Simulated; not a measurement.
# LuN6RuBa2, LDA: a self-consistent calculation at fixed positions

Program: an electronic-structure code (development build), plane waves with its own PAW datasets. The cell is a known structure type with other elements put in, at an estimated volume. It was generated, and needn't be a real material.

## Input

Lengths are in Å, energies in eV and positions fractional. Keys for the starting density, mixing and convergence are left out.

```yaml
crystal:
  lattice:
    - [0.0, 4.178575, 4.178575]
    - [4.178575, 0.0, 4.178575]
    - [4.178575, 4.178575, 0.0]
  atoms:
    - { symbol: Lu, position: [0.0, 0.0, 0.0] }
    - { symbol: "N", position: [0.7369, 0.2631, 0.2631] }
    - { symbol: "N", position: [0.2631, 0.7369, 0.2631] }
    - { symbol: "N", position: [0.2631, 0.7369, 0.7369] }
    - { symbol: "N", position: [0.7369, 0.2631, 0.7369] }
    - { symbol: "N", position: [0.2631, 0.2631, 0.7369] }
    - { symbol: "N", position: [0.7369, 0.7369, 0.2631] }
    - { symbol: Ru, position: [0.5, 0.5, 0.5] }
    - { symbol: Ba, position: [0.25, 0.25, 0.25] }
    - { symbol: Ba, position: [0.75, 0.75, 0.75] }
kpoints:
  mp_grid: { grid: [4, 4, 4], shift: [0.0, 0.0, 0.0] }
magnetization:
  spin_polarized: false
scf:
  occupations: { method: gaussian, width: 0.027 }
  lower_state_search: "off"
hamiltonian:
  pseudopotentials: { kind: paw }
  xc: lda
basis:
  ecutwfc: 420
```

## Result

- Free energy: -34054.2908 eV per cell, -3405.4291 eV per atom (its zero depends on the PAW datasets)
- Energy extrapolated to zero smearing: -34054.2873 eV per cell
- Valence electrons: 91
- k-points at the start of the run: 8
- Spin: not polarised

Electrons near each atom are the smooth valence density's integral over a sphere (radii in Å: Lu 1.40, N 1.02, Ru 1.40, Ba 1.40). The spheres may overlap, only waves up to 11 Å⁻¹ are summed, and the values aren't ionic charges.

| Atom | Electrons |
|---|---|
| Lu 1 | 23.51 |
| N 2 | 4.69 |
| N 3 | 4.69 |
| N 4 | 4.69 |
| N 5 | 4.69 |
| N 6 | 4.69 |
| N 7 | 4.69 |
| Ru 8 | 15.97 |
| Ba 9 | 7.40 |
| Ba 10 | 7.40 |

Long-wave Fourier components of the smooth valence density, as its integral over the cell times exp(-iG·r), in electrons:

| h k l | d, Å | Re | Im |
|---|---|---|---|
| 0 0 1 | 4.825 | 6.31 | 0.00 |
| 0 1 0 | 4.825 | 6.31 | 0.00 |
| 1 0 0 | 4.825 | 6.31 | 0.00 |
| 1 1 1 | 4.825 | 6.31 | 0.00 |
| 0 1 1 | 4.179 | 29.4 | 0.00 |
| 1 0 1 | 4.179 | 29.4 | 0.00 |
| 1 1 0 | 4.179 | 29.4 | 0.00 |
| 0 1 -1 | 2.955 | 26.5 | 0.00 |
| 1 0 -1 | 2.955 | 26.5 | 0.00 |
| 1 1 2 | 2.955 | 26.5 | 0.00 |
| 1 -1 0 | 2.955 | 26.5 | 0.00 |
| 1 2 1 | 2.955 | 26.5 | 0.00 |
| 2 1 1 | 2.955 | 26.5 | 0.00 |
| 0 1 2 | 2.520 | 7.94 | 0.00 |

This state isn't known to be the ground state.
